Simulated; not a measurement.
# NaHF2, r2SCAN: a self-consistent calculation at fixed positions

Program: an electronic-structure code (development build), plane waves with its own PAW datasets. The cell is disordered. It was generated, and needn't be a real material.

## Input

Lengths are in Å, energies in eV and positions fractional. Keys for the starting density, mixing and convergence are left out.

```yaml
crystal:
  lattice:
    - [3.508862, 0.151912, 0.012486]
    - [0.075082, 3.887546, 0.083354]
    - [0.153821, -0.041405, 3.673556]
  atoms:
    - { symbol: Na, position: [0.097743, 0.891524, 0.690608] }
    - { symbol: H, position: [0.581329, 0.343413, 0.880769] }
    - { symbol: F, position: [0.009027, 0.418693, 0.179374] }
    - { symbol: F, position: [0.607427, 0.065364, 0.208924] }
kpoints:
  mp_grid: { grid: [5, 5, 5], shift: [0.5, 0.0, 0.0] }
magnetization:
  spin_polarized: false
scf:
  occupations: { method: gaussian, width: 0.0963 }
  lower_state_search: "off"
hamiltonian:
  pseudopotentials: { kind: paw }
  xc: r2scan
basis:
  ecutwfc: 500
```

## Result

- Free energy: -3122.0269 eV per cell, -780.5067 eV per atom (its zero depends on the PAW datasets)
- Energy extrapolated to zero smearing: -3122.0269 eV per cell
- Valence electrons: 24
- k-points at the start of the run: 63
- Spin: not polarised

Electrons near each atom are the smooth valence density's integral over a sphere (radii in Å: Na 1.40, H 0.66, F 0.96). The spheres may overlap, only waves up to 11 Å⁻¹ are summed, and the values aren't ionic charges.

| Atom | Electrons |
|---|---|
| Na 1 | 8.16 |
| H 2 | 0.33 |
| F 3 | 6.62 |
| F 4 | 6.61 |

Long-wave Fourier components of the smooth valence density, as its integral over the cell times exp(-iG·r), in electrons:

| h k l | d, Å | Re | Im |
|---|---|---|---|
| 0 1 0 | 3.881 | 5.58 | -1.31 |
| 0 0 1 | 3.673 | 2.00 | -4.42 |
| 1 0 0 | 3.502 | 6.69 | -0.51 |
| 1 1 0 | 2.684 | -0.42 | 2.89 |
| 0 1 1 | 2.679 | -10.4 | 0.73 |
| 0 1 -1 | 2.657 | 5.04 | -7.23 |
| 1 0 1 | 2.592 | 5.06 | 5.99 |
| 1 -1 0 | 2.523 | -7.20 | -2.37 |
| 1 0 -1 | 2.480 | -6.76 | -1.73 |
| 1 1 1 | 2.209 | -2.60 | 11.1 |
| 1 1 -1 | 2.128 | -5.54 | -10.6 |
| 1 -1 1 | 2.106 | 5.12 | 11.5 |
| 1 -1 -1 | 2.054 | -11.0 | -5.26 |
| 0 2 0 | 1.941 | 5.59 | 5.74 |

This state isn't known to be the ground state.
